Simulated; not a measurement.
# Pd4Te8, PBE: a self-consistent calculation at fixed positions

Program: an electronic-structure code (development build), plane waves with its own PAW datasets. The cell is a known structure type with other elements put in, at an estimated volume. It was generated, and needn't be a real material.

## Input

Lengths are in Å, energies in eV and positions fractional. Keys for the starting density, mixing and convergence are left out.

```yaml
crystal:
  lattice:
    - [6.11991, 0.0, 0.0]
    - [0.0, 6.250069, 0.0]
    - [0.0, 0.0, 8.19574]
  atoms:
    - { symbol: Pd, position: [0.0, 0.0, 0.0] }
    - { symbol: Pd, position: [0.5, 0.0, 0.5] }
    - { symbol: Pd, position: [0.5, 0.5, 0.0] }
    - { symbol: Pd, position: [0.0, 0.5, 0.5] }
    - { symbol: Te, position: [0.11125, 0.11799, 0.40573] }
    - { symbol: Te, position: [0.38875, 0.88201, 0.90573] }
    - { symbol: Te, position: [0.61125, 0.38201, 0.59427] }
    - { symbol: Te, position: [0.88875, 0.61799, 0.09427] }
    - { symbol: Te, position: [0.88875, 0.88201, 0.59427] }
    - { symbol: Te, position: [0.61125, 0.11799, 0.09427] }
    - { symbol: Te, position: [0.38875, 0.61799, 0.40573] }
    - { symbol: Te, position: [0.11125, 0.38201, 0.90573] }
kpoints:
  mp_grid: { grid: [3, 3, 3], shift: [0.0, 0.0, 0.0] }
magnetization:
  spin_polarized: false
scf:
  occupations: { method: gaussian, width: 0.1539 }
  lower_state_search: "off"
hamiltonian:
  pseudopotentials: { kind: paw }
  xc: pbe
basis:
  ecutwfc: 420
```

## Result

- Free energy: -83732.5302 eV per cell, -6977.7108 eV per atom (its zero depends on the PAW datasets)
- Energy extrapolated to zero smearing: -83732.5252 eV per cell
- Valence electrons: 200
- k-points at the start of the run: 8
- Spin: not polarised

Electrons near each atom are the smooth valence density's integral over a sphere (radii in Å: Pd 1.40, Te 1.40). The spheres may overlap, only waves up to 11 Å⁻¹ are summed, and the values aren't ionic charges.

| Atom | Electrons |
|---|---|
| Pd 1 | 17.44 |
| Pd 2 | 17.44 |
| Pd 3 | 17.44 |
| Pd 4 | 17.44 |
| Te 5 | 14.24 |
| Te 6 | 14.24 |
| Te 7 | 14.24 |
| Te 8 | 14.24 |
| Te 9 | 14.24 |
| Te 10 | 14.24 |
| Te 11 | 14.24 |
| Te 12 | 14.24 |

Long-wave Fourier components of the smooth valence density, as the integral over the cell of the density times exp(-iG·r), in electrons:

| h k l | d, Å | Re | Im |
|---|---|---|---|
| 0 0 2 | 4.098 | 91.4 | 0.00 |
| 1 1 1 | 3.858 | 12.8 | 0.00 |
| 1 1 -1 | 3.858 | 12.8 | 0.00 |
| 1 -1 1 | 3.858 | 12.8 | 0.00 |
| 1 -1 -1 | 3.858 | 12.8 | 0.00 |
| 1 0 2 | 3.405 | 49.1 | 0.00 |
| 1 0 -2 | 3.405 | -49.1 | 0.00 |
| 0 2 0 | 3.125 | 55.2 | 0.00 |
| 2 0 0 | 3.060 | 60.7 | 0.00 |
| 1 1 2 | 2.990 | 35.7 | 0.00 |
| 1 1 -2 | 2.990 | -35.7 | 0.00 |
| 1 -1 2 | 2.990 | -35.7 | 0.00 |
| 1 -1 -2 | 2.990 | 35.7 | 0.00 |
| 0 2 1 | 2.920 | -40.8 | 0.00 |

This state isn't known to be the ground state.
